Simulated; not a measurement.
# Mn2Au2, PBE: a self-consistent calculation at fixed positions

Program: an electronic-structure code (development build), plane waves with its own PAW datasets. The cell is a known structure type with other elements put in, then strained and with its atoms displaced. It was generated, and needn't be a real material.

## Input

Lengths are in Å, energies in eV and positions fractional. Keys for the starting density, mixing and convergence are left out.

```yaml
crystal:
  lattice:
    - [4.099044, 0.021112, 0.03308]
    - [0.021112, 4.144726, 0.096241]
    - [0.031261, 0.090949, 3.890362]
  atoms:
    - { symbol: Mn, position: [0.986724, 0.599399, 0.483584] }
    - { symbol: Mn, position: [0.50432, 0.017144, 0.437521] }
    - { symbol: Au, position: [0.993205, 0.988525, 0.940037] }
    - { symbol: Au, position: [0.550247, 0.455621, 0.077733] }
kpoints:
  mp_grid: { grid: [5, 4, 5], shift: [0.5, 0.0, 0.5] }
magnetization:
  spin_polarized: false
scf:
  occupations: { method: fermi_dirac }
  lower_state_search: "off"
hamiltonian:
  pseudopotentials: { kind: paw }
  xc: pbe
basis:
  ecutwfc: 420
```

## Result

- Free energy: -34092.5109 eV per cell, -8523.1277 eV per atom (its zero depends on the PAW datasets)
- Energy extrapolated to zero smearing: -34092.3434 eV per cell
- Valence electrons: 68
- k-points at the start of the run: 51
- Spin: not polarised

Electrons near each atom are the smooth valence density's integral over a sphere (radii in Å: Mn 1.40, Au 1.40). The spheres may overlap, only waves up to 11 Å⁻¹ are summed, and the values aren't ionic charges.

| Atom | Electrons |
|---|---|
| Mn 1 | 14.44 |
| Mn 2 | 14.53 |
| Au 3 | 17.96 |
| Au 4 | 18.04 |

Long-wave Fourier components of the smooth valence density, as its integral over the cell times exp(-iG·r), in electrons:

| h k l | d, Å | Re | Im |
|---|---|---|---|
| 0 1 0 | 4.141 | 2.78 | 2.89 |
| 1 0 0 | 4.098 | 0.68 | 6.46 |
| 0 0 1 | 3.887 | 2.70 | -7.21 |
| 1 1 0 | 2.927 | 3.93 | 7.55 |
| 0 1 1 | 2.902 | -1.83 | -0.67 |
| 1 -1 0 | 2.899 | 2.91 | -14.1 |
| 1 0 1 | 2.843 | 1.99 | 14.2 |
| 1 0 -1 | 2.798 | -1.29 | -9.37 |
| 0 1 -1 | 2.771 | 1.25 | -12.7 |
| 1 1 1 | 2.389 | 32.4 | -1.74 |
| 1 -1 -1 | 2.348 | 32.4 | -2.21 |
| 1 -1 1 | 2.300 | 25.6 | 5.37 |
| 1 1 -1 | 2.290 | 30.2 | -7.83 |
| 0 2 0 | 2.071 | 23.6 | -3.95 |

This state isn't known to be the ground state.
